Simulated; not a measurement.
# Ir4Lu4Ge4, PBE: a self-consistent calculation at fixed positions

Program: an electronic-structure code (development build), plane waves with its own PAW datasets. The cell matches entry 1537052 of the Crystallography Open Database, at 1.017 times its volume per atom.

## Input

Lengths are in Å, energies in eV and positions fractional. Keys for the starting density, mixing and convergence are left out.

```yaml
crystal:
  lattice:
    - [6.719453, 0.0, 0.0]
    - [0.0, 4.225682, 0.0]
    - [0.0, 0.0, 7.58742]
  atoms:
    - { symbol: Ir, position: [0.338, 0.25, 0.43821] }
    - { symbol: Ir, position: [0.162, 0.75, 0.93821] }
    - { symbol: Ir, position: [0.838, 0.25, 0.06179] }
    - { symbol: Ir, position: [0.662, 0.75, 0.56179] }
    - { symbol: Lu, position: [0.9902, 0.25, 0.6899] }
    - { symbol: Lu, position: [0.5098, 0.75, 0.1899] }
    - { symbol: Lu, position: [0.4902, 0.25, 0.8101] }
    - { symbol: Lu, position: [0.0098, 0.75, 0.3101] }
    - { symbol: Ge, position: [0.2118, 0.25, 0.1152] }
    - { symbol: Ge, position: [0.2882, 0.75, 0.6152] }
    - { symbol: Ge, position: [0.7118, 0.25, 0.3848] }
    - { symbol: Ge, position: [0.7882, 0.75, 0.8848] }
kpoints:
  mp_grid: { grid: [3, 4, 3], shift: [0.5, 0.5, 0.5] }
magnetization:
  spin_polarized: false
scf:
  occupations: { method: fermi_dirac }
  lower_state_search: "off"
hamiltonian:
  pseudopotentials: { kind: paw }
  xc: pbe
basis:
  ecutwfc: 420
```

## Result

- Free energy: -123861.8457 eV per cell, -10321.8205 eV per atom (its zero depends on the PAW datasets)
- Energy extrapolated to zero smearing: -123861.7723 eV per cell
- Valence electrons: 224
- k-points at the start of the run: 8
- Spin: not polarised

Electrons near each atom are the smooth valence density's integral over a sphere (radii in Å: Ir 1.40, Lu 1.40, Ge 1.40). The spheres may overlap, only waves up to 11 Å⁻¹ are summed, and the values aren't ionic charges.

| Atom | Electrons |
|---|---|
| Ir 1 | 16.14 |
| Ir 2 | 16.14 |
| Ir 3 | 16.14 |
| Ir 4 | 16.14 |
| Lu 5 | 22.93 |
| Lu 6 | 22.93 |
| Lu 7 | 22.93 |
| Lu 8 | 22.93 |
| Ge 9 | 13.34 |
| Ge 10 | 13.34 |
| Ge 11 | 13.34 |
| Ge 12 | 13.34 |

Long-wave Fourier components of the smooth valence density, as its integral over the cell times exp(-iG·r), in electrons:

| h k l | d, Å | Re | Im |
|---|---|---|---|
| 1 0 1 | 5.030 | 4.17 | 0.00 |
| 1 0 -1 | 5.030 | 4.17 | 0.00 |
| 0 0 2 | 3.794 | -16.6 | 0.00 |
| 0 1 1 | 3.692 | 24.6 | 0.00 |
| 0 1 -1 | 3.692 | -24.6 | 0.00 |
| 2 0 0 | 3.360 | 16.1 | 0.00 |
| 1 0 2 | 3.304 | -10.2 | 0.00 |
| 1 0 -2 | 3.304 | 10.2 | 0.00 |
| 1 1 1 | 3.236 | 2.82 | 0.00 |
| 1 1 -1 | 3.236 | 2.82 | 0.00 |
| 1 -1 1 | 3.236 | -2.82 | 0.00 |
| 1 -1 -1 | 3.236 | -2.82 | 0.00 |
| 2 0 1 | 3.072 | -6.17 | 0.00 |
| 2 0 -1 | 3.072 | 6.17 | 0.00 |

This state isn't known to be the ground state.
